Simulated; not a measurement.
# TbGe2V2, LDA: a self-consistent calculation at fixed positions

Program: an electronic-structure code (development build), plane waves with its own PAW datasets. The cell is a known structure type with other elements put in, at an estimated volume. It was generated, and needn't be a real material.

## Input

Lengths are in Å, energies in eV and positions fractional. Keys for the starting density, mixing and convergence are left out.

```yaml
crystal:
  lattice:
    - [2.04232939, 3.53741776, 0.0]
    - [-2.04232939, 3.53741776, 0.0]
    - [0.0, 0.0, 7.09532718]
  atoms:
    - { symbol: Tb, position: [0.0, 0.0, 0.0], spin: 6, spin_axis: [0.27623, -0.61299, 0.74022] }
    - { symbol: Ge, position: [0.33333, 0.33334, 0.2684] }
    - { symbol: Ge, position: [0.66667, 0.66666, 0.7316] }
    - { symbol: V, position: [0.33333, 0.33334, 0.6383], spin: 2, spin_axis: [0.81311, 0.51099, 0.27884] }
    - { symbol: V, position: [0.66667, 0.66666, 0.3617], spin: 2, spin_axis: [-0.53008, -0.38151, 0.75727] }
kpoints:
  mp_grid: { grid: [5, 5, 3], shift: [0.0, 0.0, 0.0] }
magnetization:
  noncollinear: true
  spin_orbit: false
scf:
  occupations: { method: fermi_dirac }
hamiltonian:
  pseudopotentials: { kind: paw }
  xc: lda
basis:
  ecutwfc: 420
```

## Result

- Free energy: -23886.6809 eV per cell, -4777.3362 eV per atom (its zero depends on the PAW datasets)
- Energy extrapolated to zero smearing: -23886.4765 eV per cell
- Valence electrons: 73
- k-points at the start of the run: 21
- Spin: spinor wavefunctions
- Total spin moment of the cell: about (1.7, -3.7, 4.5) μB

Electrons near each atom are the smooth valence density's integral over a sphere (radii in Å: Tb 1.40, Ge 1.40, V 1.40). The spheres may overlap, only waves up to 11 Å⁻¹ are summed, and the values aren't ionic charges. The spin moments are the program's own, under a smooth weight round each atom that overlaps its neighbours', so an atom can show some of a neighbour's spin and they needn't add up to the total.

| Atom | Electrons | Spin moment (x, y, z), μB |
|---|---|---|
| Tb 1 | 16.71 | 1.56, -3.48, 4.20 |
| Ge 2 | 13.32 | 0.00, 0.00, 0.00 |
| Ge 3 | 13.32 | 0.00, 0.00, 0.00 |
| V 4 | 12.14 | 0.12, 0.17, -0.13 |
| V 5 | 12.14 | -0.09, -0.23, 0.21 |

Long-wave Fourier components of the smooth valence density, as its integral over the cell times exp(-iG·r), in electrons:

| h k l | d, Å | Re | Im |
|---|---|---|---|
| 0 0 1 | 7.095 | -1.30 | 0.00 |
| 0 0 2 | 3.548 | -10.9 | 0.00 |
| 1 0 0 | 3.537 | -6.97 | 0.00 |
| 0 1 0 | 3.537 | -6.97 | 0.00 |
| 1 1 0 | 3.537 | -6.97 | 0.00 |
| 1 0 1 | 3.166 | 12.9 | 0.00 |
| 1 0 -1 | 3.166 | 24.5 | 0.00 |
| 0 1 1 | 3.166 | 12.9 | 0.00 |
| 0 1 -1 | 3.166 | 24.5 | 0.00 |
| 1 1 1 | 3.166 | 24.5 | 0.00 |
| 1 1 -1 | 3.166 | 12.9 | 0.00 |
| 0 1 2 | 2.505 | 10.7 | 0.00 |
| 0 1 -2 | 2.505 | 28.2 | 0.00 |
| 1 0 2 | 2.505 | 10.7 | 0.00 |

This state isn't known to be the ground state. An open f shell has many self-consistent states, and a run often ends in a higher one.
